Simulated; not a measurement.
# C16Sc12Ir4, a composed functional: a self-consistent calculation at fixed positions

Program: an electronic-structure code (development build), plane waves with its own PAW datasets. The cell is a slab in vacuum. It was generated, and needn't be a real material.

## Input

Lengths are in Å, energies in eV and positions fractional. Keys for the starting density, mixing and convergence are left out.

```yaml
crystal:
  lattice:
    - [5.398728, 0.0, 0.0]
    - [-1.586019, -5.373185, 0.0]
    - [0.0, 0.0, 20.580575]
  atoms:
    - { symbol: C, position: [0.106937, 0.500887, 0.118021] }
    - { symbol: C, position: [0.178814, 0.047636, 0.42164] }
    - { symbol: C, position: [0.948529, 0.664469, 0.115586] }
    - { symbol: C, position: [0.014396, 0.208724, 0.423786] }
    - { symbol: C, position: [0.977729, 0.187639, 0.264929] }
    - { symbol: C, position: [0.051539, 0.735813, 0.570726] }
    - { symbol: C, position: [0.143403, 0.026268, 0.265354] }
    - { symbol: C, position: [0.210912, 0.568591, 0.569141] }
    - { symbol: C, position: [0.646208, 0.527599, 0.266413] }
    - { symbol: C, position: [0.714014, 0.077934, 0.56965] }
    - { symbol: C, position: [0.48097, 0.684315, 0.266217] }
    - { symbol: C, position: [0.5513, 0.236056, 0.56988] }
    - { symbol: C, position: [0.441667, 0.169793, 0.116507] }
    - { symbol: C, position: [0.511511, 0.71502, 0.424105] }
    - { symbol: C, position: [0.611707, 0.000442, 0.117381] }
    - { symbol: C, position: [0.676257, 0.548718, 0.420621] }
    - { symbol: Sc, position: [0.050404, 0.596984, 0.228607] }
    - { symbol: Sc, position: [0.119189, 0.145889, 0.533165] }
    - { symbol: Sc, position: [0.036624, 0.086726, 0.155937] }
    - { symbol: Sc, position: [0.105873, 0.63781, 0.459154] }
    - { symbol: Sc, position: [0.537159, 0.58543, 0.154956] }
    - { symbol: Sc, position: [0.605849, 0.135041, 0.461327] }
    - { symbol: Sc, position: [0.55063, 0.104654, 0.226581] }
    - { symbol: Sc, position: [0.622738, 0.646247, 0.532391] }
    - { symbol: Sc, position: [0.246351, 0.830977, 0.039123] }
    - { symbol: Sc, position: [0.316799, 0.378509, 0.344591] }
    - { symbol: Sc, position: [0.775936, 0.308172, 0.037095] }
    - { symbol: Sc, position: [0.843988, 0.860547, 0.343927] }
    - { symbol: Ir, position: [0.28171, 0.339812, 0.0402] }
    - { symbol: Ir, position: [0.352225, 0.890702, 0.345329] }
    - { symbol: Ir, position: [0.736315, 0.800073, 0.038476] }
    - { symbol: Ir, position: [0.801476, 0.348249, 0.344201] }
kpoints:
  mp_grid: { grid: [4, 4, 1], shift: [0.5, 0.0, 0.0] }
magnetization:
  spin_polarized: false
scf:
  occupations: { method: fermi_dirac }
  lower_state_search: "off"
hamiltonian:
  pseudopotentials: { kind: paw }
  xc: { exchange: r2scan, correlation: pbesol }
basis:
  ecutwfc: 500
```

## Result

- Free energy: -77625.9543 eV per cell, -2425.8111 eV per atom (its zero depends on the PAW datasets)
- Energy extrapolated to zero smearing: -77625.7220 eV per cell
- Valence electrons: 264
- k-points at the start of the run: 8
- Spin: not polarised

Electrons near each atom are the smooth valence density's integral over a sphere (radii in Å: C 1.06, Sc 1.40, Ir 1.40). The spheres may overlap, only waves up to 11 Å⁻¹ are summed, and the values aren't ionic charges.

| Atom | Electrons |
|---|---|
| C 1 | 4.20 |
| C 2 | 4.23 |
| C 3 | 4.22 |
| C 4 | 4.20 |
| C 5 | 4.19 |
| C 6 | 3.89 |
| C 7 | 4.20 |
| C 8 | 3.91 |
| C 9 | 4.25 |
| C 10 | 3.97 |
| C 11 | 4.21 |
| C 12 | 3.95 |
| C 13 | 4.13 |
| C 14 | 4.18 |
| C 15 | 4.09 |
| C 16 | 4.18 |
| Sc 17 | 9.85 |
| Sc 18 | 9.72 |
| Sc 19 | 9.87 |
| Sc 20 | 9.89 |
| Sc 21 | 9.87 |
| Sc 22 | 9.92 |
| Sc 23 | 9.86 |
| Sc 24 | 9.69 |
| Sc 25 | 9.74 |
| Sc 26 | 10.00 |
| Sc 27 | 9.70 |
| Sc 28 | 10.00 |
| Ir 29 | 16.11 |
| Ir 30 | 16.38 |
| Ir 31 | 16.07 |
| Ir 32 | 16.38 |

Long-wave Fourier components of the smooth valence density, as its integral over the cell times exp(-iG·r), in electrons:

| h k l | d, Å | Re | Im |
|---|---|---|---|
| 0 0 1 | 20.581 | -22.4 | -126 |
| 0 0 2 | 10.290 | 41.3 | -10.3 |
| 0 0 3 | 6.860 | 19.6 | -30.5 |
| 0 1 0 | 5.373 | -0.33 | -1.36 |
| 0 1 1 | 5.199 | -4.95 | 1.07 |
| 0 1 -1 | 5.199 | -1.78 | 2.57 |
| 1 0 0 | 5.178 | -4.72 | 1.58 |
| 0 0 4 | 5.145 | 7.96 | -54.3 |
| 1 0 1 | 5.021 | -0.03 | 2.00 |
| 1 0 -1 | 5.021 | -1.87 | -3.11 |
| 0 1 2 | 4.763 | -0.69 | 4.72 |
| 0 1 -2 | 4.763 | -3.15 | -0.81 |
| 1 0 2 | 4.625 | -2.69 | -1.59 |
| 1 0 -2 | 4.625 | -0.08 | 1.02 |

This state isn't known to be the ground state.
